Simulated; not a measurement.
# Er2Mg2, PBE: a self-consistent calculation at fixed positions

Program: an electronic-structure code (development build), plane waves with its own PAW datasets. The cell is strained, with displaced atoms. It was generated, and needn't be a real material.

## Input

Lengths are in Å, energies in eV and positions fractional. Keys for the starting density, mixing and convergence are left out.

```yaml
crystal:
  lattice:
    - [3.642312, 0.024553, -3.670313]
    - [0.019396, 3.69953, -0.005158]
    - [3.655322, 0.014238, 3.683323]
  atoms:
    - { symbol: Er, position: [0.969539, 0.947519, 0.03838] }
    - { symbol: Er, position: [0.555396, 0.976797, 0.541553] }
    - { symbol: Mg, position: [0.944742, 0.400117, 0.537453] }
    - { symbol: Mg, position: [0.426939, 0.401801, 0.031209] }
kpoints:
  mp_grid: { grid: [4, 5, 4], shift: [0.0, 0.0, 0.0] }
magnetization:
  spin_polarized: false
scf:
  occupations: { method: fermi_dirac, width: 0.0479 }
  lower_state_search: "off"
hamiltonian:
  pseudopotentials: { kind: paw }
  xc: pbe
basis:
  ecutwfc: 420
```

## Result

- Free energy: -28018.4047 eV per cell, -7004.6012 eV per atom (its zero depends on the PAW datasets)
- Energy extrapolated to zero smearing: -28018.2087 eV per cell
- Valence electrons: 64
- k-points at the start of the run: 42
- Spin: not polarised

Electrons near each atom are the smooth valence density's integral over a sphere (radii in Å: Er 1.40, Mg 1.40). The spheres may overlap, only waves up to 11 Å⁻¹ are summed, and the values aren't ionic charges.

| Atom | Electrons |
|---|---|
| Er 1 | 20.07 |
| Er 2 | 20.12 |
| Mg 3 | 9.15 |
| Mg 4 | 9.03 |

Long-wave Fourier components of the smooth valence density, as the integral over the cell of the density times exp(-iG·r), in electrons:

| h k l | d, Å | Re | Im |
|---|---|---|---|
| 0 0 1 | 5.189 | 0.15 | 0.70 |
| 1 0 0 | 5.170 | 1.18 | 9.09 |
| 0 1 0 | 3.699 | 19.0 | -1.43 |
| 1 0 -1 | 3.677 | 18.4 | -3.62 |
| 1 0 1 | 3.649 | 14.4 | -13.0 |
| 1 1 0 | 3.022 | -2.21 | 10.5 |
| 0 1 1 | 3.020 | 0.12 | 2.79 |
| 0 1 -1 | 3.004 | -1.39 | 2.34 |
| 1 -1 0 | 2.995 | 1.76 | 5.67 |
| 1 1 1 | 2.612 | 33.6 | 7.30 |
| 1 1 -1 | 2.611 | 27.0 | 22.4 |
| 1 -1 -1 | 2.604 | 39.1 | -1.73 |
| 0 0 2 | 2.595 | 35.0 | -18.2 |
| 2 0 0 | 2.585 | 31.2 | 5.92 |

This state isn't known to be the ground state. Spin polarisation was switched off, and a magnetic state may lie much lower.
